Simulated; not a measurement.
# Bi4O8Cl2Eu2, PBE: a self-consistent calculation at fixed positions

Program: an electronic-structure code (development build), plane waves with its own PAW datasets. The cell is strained, with displaced atoms. It was generated, and needn't be a real material.

## Input

Lengths are in Å, energies in eV and positions fractional. Keys for the starting density, mixing and convergence are left out.

```yaml
crystal:
  lattice:
    - [7.675537, -0.211967, -0.036106]
    - [-0.105984, 3.928981, 0.066972]
    - [-0.041555, 0.15416, 8.957319]
  atoms:
    - { symbol: Bi, position: [0.250068, 0.498626, 0.713063] }
    - { symbol: Bi, position: [0.739055, 0.486962, 0.722623] }
    - { symbol: Bi, position: [0.23957, 0.492126, 0.282393] }
    - { symbol: Bi, position: [0.750012, 0.478615, 0.290166] }
    - { symbol: O, position: [0.231735, 0.038581, 0.835035] }
    - { symbol: O, position: [0.739881, 0.00764, 0.839944] }
    - { symbol: O, position: [0.995691, 0.480498, 0.854658] }
    - { symbol: O, position: [0.489087, 0.478376, 0.851073] }
    - { symbol: O, position: [0.259698, 0.020998, 0.148297] }
    - { symbol: O, position: [0.756677, 0.040173, 0.151275] }
    - { symbol: O, position: [0.991279, 0.460967, 0.149911] }
    - { symbol: O, position: [0.511953, 0.465855, 0.164736] }
    - { symbol: Cl, position: [1.5e-05, 0.99777, 0.501642] }
    - { symbol: Cl, position: [0.501661, 0.996216, 0.497983] }
    - { symbol: Eu, position: [0.994091, 0.998977, 0.996757] }
    - { symbol: Eu, position: [0.50862, 0.998361, 0.987751] }
kpoints:
  mp_grid: { grid: [3, 5, 2], shift: [0.0, 0.0, 0.0] }
magnetization:
  spin_polarized: false
scf:
  occupations: { method: fermi_dirac }
  lower_state_search: "off"
hamiltonian:
  pseudopotentials: { kind: paw }
  xc: pbe
basis:
  ecutwfc: 420
```

## Result

- Free energy: -73813.7153 eV per cell, -4613.3572 eV per atom (its zero depends on the PAW datasets)
- Energy extrapolated to zero smearing: -73813.0161 eV per cell
- Valence electrons: 156
- k-points at the start of the run: 16
- Spin: not polarised

Electrons near each atom are the smooth valence density's integral over a sphere (radii in Å: Bi 1.40, O 0.95, Cl 1.28, Eu 1.40). The spheres may overlap, only waves up to 11 Å⁻¹ are summed, and the values aren't ionic charges.

| Atom | Electrons |
|---|---|
| Bi 1 | 12.75 |
| Bi 2 | 12.74 |
| Bi 3 | 12.65 |
| Bi 4 | 12.76 |
| O 5 | 5.69 |
| O 6 | 5.74 |
| O 7 | 5.67 |
| O 8 | 5.72 |
| O 9 | 5.63 |
| O 10 | 5.67 |
| O 11 | 5.68 |
| O 12 | 5.65 |
| Cl 13 | 6.19 |
| Cl 14 | 6.19 |
| Eu 15 | 14.88 |
| Eu 16 | 14.86 |

Long-wave Fourier components of the smooth valence density, as the integral over the cell of the density times exp(-iG·r), in electrons:

| h k l | d, Å | Re | Im |
|---|---|---|---|
| 0 0 1 | 8.953 | 33.1 | 1.69 |
| 1 0 0 | 7.667 | 0.19 | 1.98 |
| 1 0 -1 | 5.846 | -0.03 | 3.35 |
| 1 0 1 | 5.801 | 1.34 | 0.03 |
| 0 0 2 | 4.477 | -18.6 | 3.28 |
| 0 1 0 | 3.923 | -6.11 | -9.38 |
| 1 0 -2 | 3.879 | 2.63 | 1.95 |
| 1 0 2 | 3.853 | -0.30 | -0.04 |
| 2 0 0 | 3.833 | -5.99 | -3.07 |
| 0 1 1 | 3.639 | 19.2 | -1.74 |
| 1 -1 0 | 3.572 | -1.01 | 1.04 |
| 0 1 -1 | 3.549 | 23.0 | -4.96 |
| 2 0 -1 | 3.534 | 20.1 | 0.08 |
| 2 0 1 | 3.514 | 23.1 | 0.63 |

This state isn't known to be the ground state. Spin polarisation was switched off, and a magnetic state may lie much lower.
